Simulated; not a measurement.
# Zr6Al2FeCr2S2, a composed functional: a self-consistent calculation at fixed positions

Program: an electronic-structure code (development build), plane waves with its own PAW datasets. The cell is a stack of two films. It was generated, and needn't be a real material.

## Input

Lengths are in Å, energies in eV and positions fractional. Keys for the starting density, mixing and convergence are left out.

```yaml
crystal:
  lattice:
    - [7.014813, -0.012773, 0.084965]
    - [0.198859, -3.380133, 0.027865]
    - [0.138043, -0.084707, 11.596655]
  atoms:
    - { symbol: Zr, position: [0.922278, 0.151092, 0.577854] }
    - { symbol: Zr, position: [0.552671, 0.133886, 0.398352] }
    - { symbol: Zr, position: [0.033666, 0.158423, 0.085654] }
    - { symbol: Al, position: [0.159086, 0.135217, 0.369964] }
    - { symbol: Al, position: [0.698451, 0.206423, 0.1324] }
    - { symbol: Fe, position: [0.679222, 0.642527, 0.583973], spin: 4.0 }
    - { symbol: Zr, position: [0.273643, 0.666906, 0.587415] }
    - { symbol: Zr, position: [0.375988, 0.646037, 0.176386] }
    - { symbol: Zr, position: [0.859781, 0.695136, 0.303049] }
    - { symbol: Cr, position: [0.308979, 0.773412, 0.934064], spin: 3.0 }
    - { symbol: Cr, position: [0.789622, 0.706622, 0.928195], spin: 3.0 }
    - { symbol: S, position: [0.991406, 0.748097, 0.756763] }
    - { symbol: S, position: [0.52024, 0.196556, 0.841327] }
kpoints:
  mp_grid: { grid: [3, 5, 2], shift: [0.5, 0.5, 0.5] }
magnetization:
  spin_polarized: true
scf:
  occupations: { method: gaussian, width: 0.0809 }
hamiltonian:
  pseudopotentials: { kind: paw }
  xc: { exchange: { b88: 0.38, rpw86: 0.62 }, correlation: pbe }
basis:
  ecutwfc: 420
```

## Result

- Free energy: -39482.1812 eV per cell, -3037.0909 eV per atom (its zero depends on the PAW datasets)
- Energy extrapolated to zero smearing: -39482.1622 eV per cell
- Valence electrons: 134
- k-points at the start of the run: 15
- Spin: collinear
- Total spin moment of the cell: about 0.3 μB

Electrons near each atom are the smooth valence density's integral over a sphere (radii in Å: Zr 1.40, Al 1.40, Fe 1.40, Cr 1.40, S 1.32). The spheres may overlap, only waves up to 11 Å⁻¹ are summed, and the values aren't ionic charges. The spin moments are the program's own, from other spheres that don't overlap.

| Atom | Electrons | Spin moment, μB |
|---|---|---|
| Zr 1 | 10.38 | -0.11 |
| Zr 2 | 10.07 | -0.08 |
| Zr 3 | 10.14 | -0.03 |
| Al 4 | 2.16 | -0.01 |
| Al 5 | 2.38 | 0.03 |
| Fe 6 | 15.73 | 1.32 |
| Zr 7 | 9.95 | 0.00 |
| Zr 8 | 10.01 | -0.15 |
| Zr 9 | 10.13 | 0.00 |
| Cr 10 | 13.03 | 2.90 |
| Cr 11 | 12.96 | -3.13 |
| S 12 | 5.39 | 0.02 |
| S 13 | 5.28 | -0.04 |

Long-wave Fourier components of the smooth valence density, as its integral over the cell times exp(-iG·r), in electrons:

| h k l | d, Å | Re | Im |
|---|---|---|---|
| 0 0 1 | 11.593 | -3.30 | 3.43 |
| 1 0 0 | 7.001 | -0.17 | 11.8 |
| 1 0 1 | 6.055 | 1.41 | -12.9 |
| 1 0 -1 | 5.932 | 7.65 | -15.1 |
| 0 0 2 | 5.797 | 19.9 | -6.57 |
| 1 0 2 | 4.516 | -6.96 | -7.96 |
| 1 0 -2 | 4.415 | 3.23 | 11.8 |
| 0 0 3 | 3.864 | 2.51 | 35.0 |
| 2 0 0 | 3.500 | -11.0 | 14.9 |
| 1 0 3 | 3.417 | -1.63 | 2.36 |
| 0 1 0 | 3.380 | -4.55 | 29.1 |
| 2 0 1 | 3.373 | 1.27 | 2.93 |
| 1 0 -3 | 3.351 | 17.1 | 10.9 |
| 2 0 -1 | 3.330 | -7.15 | 24.6 |

This state isn't known to be the ground state.
